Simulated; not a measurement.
# Y4Ge4Al4, a composed functional: a self-consistent calculation at fixed positions

Program: an electronic-structure code (development build), plane waves with its own PAW datasets. The cell is disordered. It was generated, and needn't be a real material.

## Input

Lengths are in Å, energies in eV and positions fractional. Keys for the starting density, mixing and convergence are left out.

```yaml
crystal:
  lattice:
    - [7.483463, -0.073405, -0.641676]
    - [0.257796, 5.370593, -0.484822]
    - [-0.221298, 0.863422, 6.409503]
  atoms:
    - { symbol: "Y", position: [0.207299, 0.318159, 0.334557] }
    - { symbol: "Y", position: [0.635575, 0.793847, 0.982611] }
    - { symbol: "Y", position: [0.81558, 0.481234, 0.468408] }
    - { symbol: "Y", position: [0.435965, 0.799566, 0.404596] }
    - { symbol: Ge, position: [0.075427, 0.878679, 0.726558] }
    - { symbol: Ge, position: [0.000148, 0.629823, 0.024866] }
    - { symbol: Ge, position: [0.549408, 0.278582, 0.169712] }
    - { symbol: Ge, position: [0.046559, 0.852639, 0.345151] }
    - { symbol: Al, position: [0.355809, 0.088392, 0.743721] }
    - { symbol: Al, position: [0.761017, 0.982448, 0.603336] }
    - { symbol: Al, position: [0.634771, 0.306951, 0.812531] }
    - { symbol: Al, position: [0.141059, 0.427613, 0.755651] }
kpoints:
  mp_grid: { grid: [3, 4, 3], shift: [0.0, 0.5, 0.5] }
magnetization:
  spin_polarized: false
scf:
  occupations: { method: fermi_dirac }
  lower_state_search: "off"
hamiltonian:
  pseudopotentials: { kind: paw }
  xc: { exchange: { b88: 0.89, slater: 0.11 }, correlation: pbe }
basis:
  ecutwfc: 420
```

## Result

- Free energy: -34684.9729 eV per cell, -2890.4144 eV per atom (its zero depends on the PAW datasets)
- Energy extrapolated to zero smearing: -34684.8342 eV per cell
- Valence electrons: 112
- k-points at the start of the run: 18
- Spin: not polarised

Electrons near each atom are the smooth valence density's integral over a sphere (radii in Å: Y 1.40, Ge 1.40, Al 1.40). The spheres may overlap, only waves up to 11 Å⁻¹ are summed, and the values aren't ionic charges.

| Atom | Electrons |
|---|---|
| Y 1 | 9.06 |
| Y 2 | 9.05 |
| Y 3 | 9.07 |
| Y 4 | 9.00 |
| Ge 5 | 13.25 |
| Ge 6 | 13.20 |
| Ge 7 | 13.03 |
| Ge 8 | 13.17 |
| Al 9 | 2.44 |
| Al 10 | 2.31 |
| Al 11 | 2.29 |
| Al 12 | 2.30 |

Long-wave Fourier components of the smooth valence density, as its integral over the cell times exp(-iG·r), in electrons:

| h k l | d, Å | Re | Im |
|---|---|---|---|
| 1 0 0 | 7.447 | 14.6 | -2.27 |
| 0 0 1 | 6.417 | -3.20 | -17.2 |
| 0 1 0 | 5.387 | -0.22 | 19.2 |
| 1 0 -1 | 5.184 | -4.04 | -0.29 |
| 1 0 1 | 4.592 | -6.58 | 17.8 |
| 1 1 0 | 4.474 | 0.71 | 14.2 |
| 1 -1 0 | 4.263 | -1.33 | -31.1 |
| 0 1 1 | 4.227 | -15.6 | 10.0 |
| 0 1 -1 | 4.032 | 2.72 | -7.31 |
| 1 -1 -1 | 3.742 | 0.82 | -3.27 |
| 1 1 -1 | 3.729 | -19.2 | 12.4 |
| 2 0 0 | 3.724 | 26.9 | -22.4 |
| 1 1 1 | 3.614 | -4.57 | 19.2 |
| 2 0 -1 | 3.406 | 11.4 | -2.80 |

This state isn't known to be the ground state.
